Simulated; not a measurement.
# Br6Ti2Cs2, r2SCAN: a self-consistent calculation at fixed positions

Program: an electronic-structure code (development build), plane waves with its own PAW datasets. The cell is strained, with displaced atoms. It was generated, and needn't be a real material.

## Input

Lengths are in Å, energies in eV and positions fractional. Keys for the starting density, mixing and convergence are left out.

```yaml
crystal:
  lattice:
    - [3.771693, 6.70902, -0.014553]
    - [-3.755924, 6.699915, -0.014422]
    - [-0.000109, -0.01389, 6.247744]
  atoms:
    - { symbol: Br, position: [0.164944, 0.146699, 0.264627] }
    - { symbol: Br, position: [0.8273, 0.308202, 0.73445] }
    - { symbol: Br, position: [0.708725, 0.134315, 0.262552] }
    - { symbol: Br, position: [0.850404, 0.804567, 0.74746] }
    - { symbol: Br, position: [0.143377, 0.673406, 0.247426] }
    - { symbol: Br, position: [0.344346, 0.813891, 0.78363] }
    - { symbol: Ti, position: [0.988583, 0.987504, 0.012414] }
    - { symbol: Ti, position: [0.046344, 0.971243, 0.515765] }
    - { symbol: Cs, position: [0.351048, 0.332136, 0.764775] }
    - { symbol: Cs, position: [0.681878, 0.672274, 0.235165] }
kpoints:
  mp_grid: { grid: [3, 3, 3], shift: [0.5, 0.0, 0.5] }
magnetization:
  spin_polarized: false
scf:
  occupations: { method: fermi_dirac, width: 0.07 }
  lower_state_search: "off"
hamiltonian:
  pseudopotentials: { kind: paw }
  xc: r2scan
basis:
  ecutwfc: 500
```

## Result

- Free energy: -33152.7291 eV per cell, -3315.2729 eV per atom (its zero depends on the PAW datasets)
- Energy extrapolated to zero smearing: -33152.6146 eV per cell
- Valence electrons: 84
- k-points at the start of the run: 14
- Spin: not polarised

Electrons near each atom are the smooth valence density's integral over a sphere (radii in Å: Br 1.40, Ti 1.40, Cs 1.40). The spheres may overlap, only waves up to 11 Å⁻¹ are summed, and the values aren't ionic charges.

| Atom | Electrons |
|---|---|
| Br 1 | 6.18 |
| Br 2 | 6.17 |
| Br 3 | 6.23 |
| Br 4 | 6.14 |
| Br 5 | 6.21 |
| Br 6 | 6.17 |
| Ti 7 | 10.85 |
| Ti 8 | 10.82 |
| Cs 9 | 6.68 |
| Cs 10 | 6.68 |

Long-wave Fourier components of the smooth valence density, as the integral over the cell of the density times exp(-iG·r), in electrons:

| h k l | d, Å | Re | Im |
|---|---|---|---|
| 1 1 0 | 6.704 | 21.1 | 1.58 |
| 1 0 0 | 6.571 | 21.8 | -0.41 |
| 0 1 0 | 6.557 | 21.1 | 4.42 |
| 0 0 1 | 6.248 | 0.94 | 0.15 |
| 1 1 -1 | 4.581 | 1.08 | 0.59 |
| 1 1 1 | 4.561 | -1.56 | 3.58 |
| 1 0 -1 | 4.533 | -2.87 | 4.53 |
| 0 1 -1 | 4.528 | -1.94 | 3.15 |
| 1 0 1 | 4.523 | 0.81 | -0.50 |
| 0 1 1 | 4.519 | 1.24 | -0.97 |
| 2 1 0 | 3.847 | 16.6 | -0.53 |
| 1 2 0 | 3.839 | 17.8 | -1.12 |
| 1 -1 0 | 3.764 | 16.9 | -3.98 |
| 2 2 0 | 3.352 | 2.67 | -0.22 |

This state isn't known to be the ground state.
